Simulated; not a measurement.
# Tl6PdRb2, r2SCAN: a self-consistent calculation at fixed positions

Program: an electronic-structure code (development build), plane waves with its own PAW datasets. The cell is a known structure type with other elements put in, at an estimated volume. It was generated, and needn't be a real material.

## Input

Lengths are in Å, energies in eV and positions fractional. Keys for the starting density, mixing and convergence are left out.

```yaml
crystal:
  lattice:
    - [0.0, 5.100941, 5.100941]
    - [5.100941, 0.0, 5.100941]
    - [5.100941, 5.100941, 0.0]
  atoms:
    - { symbol: Tl, position: [0.762, 0.238, 0.238] }
    - { symbol: Tl, position: [0.238, 0.762, 0.238] }
    - { symbol: Tl, position: [0.238, 0.762, 0.762] }
    - { symbol: Tl, position: [0.762, 0.238, 0.762] }
    - { symbol: Tl, position: [0.238, 0.238, 0.762] }
    - { symbol: Tl, position: [0.762, 0.762, 0.238] }
    - { symbol: Pd, position: [0.0, 0.0, 0.0] }
    - { symbol: Rb, position: [0.25, 0.25, 0.25] }
    - { symbol: Rb, position: [0.75, 0.75, 0.75] }
kpoints:
  mp_grid: { grid: [3, 3, 3], shift: [0.0, 0.0, 0.0] }
magnetization:
  spin_polarized: false
scf:
  occupations: { method: fermi_dirac }
  lower_state_search: "off"
hamiltonian:
  pseudopotentials: { kind: paw }
  xc: r2scan
basis:
  ecutwfc: 500
```

## Result

- Free energy: -82290.0196 eV per cell, -9143.3355 eV per atom (its zero depends on the PAW datasets)
- Energy extrapolated to zero smearing: -82289.8720 eV per cell
- Valence electrons: 114
- k-points at the start of the run: 4
- Spin: not polarised

Electrons near each atom are the smooth valence density's integral over a sphere (radii in Å: Tl 1.40, Pd 1.40, Rb 1.40). The spheres may overlap, only waves up to 11 Å⁻¹ are summed, and the values aren't ionic charges.

| Atom | Electrons |
|---|---|
| Tl 1 | 11.39 |
| Tl 2 | 11.39 |
| Tl 3 | 11.39 |
| Tl 4 | 11.39 |
| Tl 5 | 11.39 |
| Tl 6 | 11.39 |
| Pd 7 | 18.21 |
| Rb 8 | 7.51 |
| Rb 9 | 7.51 |

Long-wave Fourier components of the smooth valence density, as its integral over the cell times exp(-iG·r), in electrons:

| h k l | d, Å | Re | Im |
|---|---|---|---|
| 0 0 1 | 5.890 | 20.7 | 0.00 |
| 0 1 0 | 5.890 | 20.7 | 0.00 |
| 1 0 0 | 5.890 | 20.7 | 0.00 |
| 1 1 1 | 5.890 | 20.7 | 0.00 |
| 0 1 1 | 5.101 | 23.0 | 0.00 |
| 1 0 1 | 5.101 | 23.0 | 0.00 |
| 1 1 0 | 5.101 | 23.0 | 0.00 |
| 0 1 -1 | 3.607 | 7.40 | 0.00 |
| 1 0 -1 | 3.607 | 7.40 | 0.00 |
| 1 1 2 | 3.607 | 7.40 | 0.00 |
| 1 -1 0 | 3.607 | 7.40 | 0.00 |
| 1 2 1 | 3.607 | 7.40 | 0.00 |
| 2 1 1 | 3.607 | 7.40 | 0.00 |
| 0 1 2 | 3.076 | 10.9 | 0.00 |

This state isn't known to be the ground state.
